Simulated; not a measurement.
# TbB2Ru3, a composed functional: a self-consistent calculation at fixed positions

Program: an electronic-structure code (development build), plane waves with its own PAW datasets. The cell is a known structure type with other elements put in, then strained and with its atoms displaced. It was generated, and needn't be a real material.

## Input

Lengths are in Å, energies in eV and positions fractional. Keys for the starting density, mixing and convergence are left out.

```yaml
crystal:
  lattice:
    - [5.336189, 0.003319, -0.000531]
    - [-2.665221, 4.322051, -0.128639]
    - [-0.000317, -0.088753, 3.112715]
  atoms:
    - { symbol: Tb, position: [0.993445, 0.994772, 0.025491] }
    - { symbol: B, position: [0.328094, 0.672414, 0.978448] }
    - { symbol: B, position: [0.667277, 0.327023, 0.008308] }
    - { symbol: Ru, position: [0.518721, 0.018122, 0.491836] }
    - { symbol: Ru, position: [0.545208, 0.52307, 0.493557] }
    - { symbol: Ru, position: [0.976751, 0.502746, 0.479793] }
kpoints:
  mp_grid: { grid: [4, 4, 6], shift: [0.0, 0.5, 0.0] }
magnetization:
  spin_polarized: false
scf:
  occupations: { method: fermi_dirac }
  lower_state_search: "off"
hamiltonian:
  pseudopotentials: { kind: paw }
  xc: { exchange: { pbe: 0.69, b88: 0.31 }, correlation: vwn5 }
basis:
  ecutwfc: 420
```

## Result

- Free energy: -28142.6693 eV per cell, -4690.4449 eV per atom (its zero depends on the PAW datasets)
- Energy extrapolated to zero smearing: -28142.3441 eV per cell
- Valence electrons: 73
- k-points at the start of the run: 48
- Spin: not polarised

Electrons near each atom are the smooth valence density's integral over a sphere (radii in Å: Tb 1.40, B 1.15, Ru 1.40). The spheres may overlap, only waves up to 11 Å⁻¹ are summed, and the values aren't ionic charges.

| Atom | Electrons |
|---|---|
| Tb 1 | 17.20 |
| B 2 | 3.13 |
| B 3 | 3.69 |
| Ru 4 | 16.04 |
| Ru 5 | 15.89 |
| Ru 6 | 15.99 |

Long-wave Fourier components of the smooth valence density, as its integral over the cell times exp(-iG·r), in electrons:

| h k l | d, Å | Re | Im |
|---|---|---|---|
| 1 0 0 | 4.542 | 0.59 | 7.53 |
| 1 -1 0 | 4.537 | -0.09 | -3.72 |
| 0 1 0 | 4.318 | 0.30 | 1.06 |
| 0 0 1 | 3.109 | -15.1 | -4.02 |
| 2 -1 0 | 2.668 | 5.26 | 0.48 |
| 1 0 -1 | 2.603 | 16.7 | -2.15 |
| 1 -1 1 | 2.602 | 16.9 | 2.00 |
| 0 1 -1 | 2.596 | 17.5 | 0.61 |
| 1 1 0 | 2.535 | 3.45 | -1.75 |
| 1 -2 0 | 2.532 | 3.81 | 0.28 |
| 1 0 1 | 2.529 | 17.3 | -5.96 |
| 1 -1 -1 | 2.529 | 17.2 | 3.01 |
| 0 1 1 | 2.456 | 16.3 | -0.77 |
| 2 0 0 | 2.271 | 27.6 | -2.67 |

This state isn't known to be the ground state.
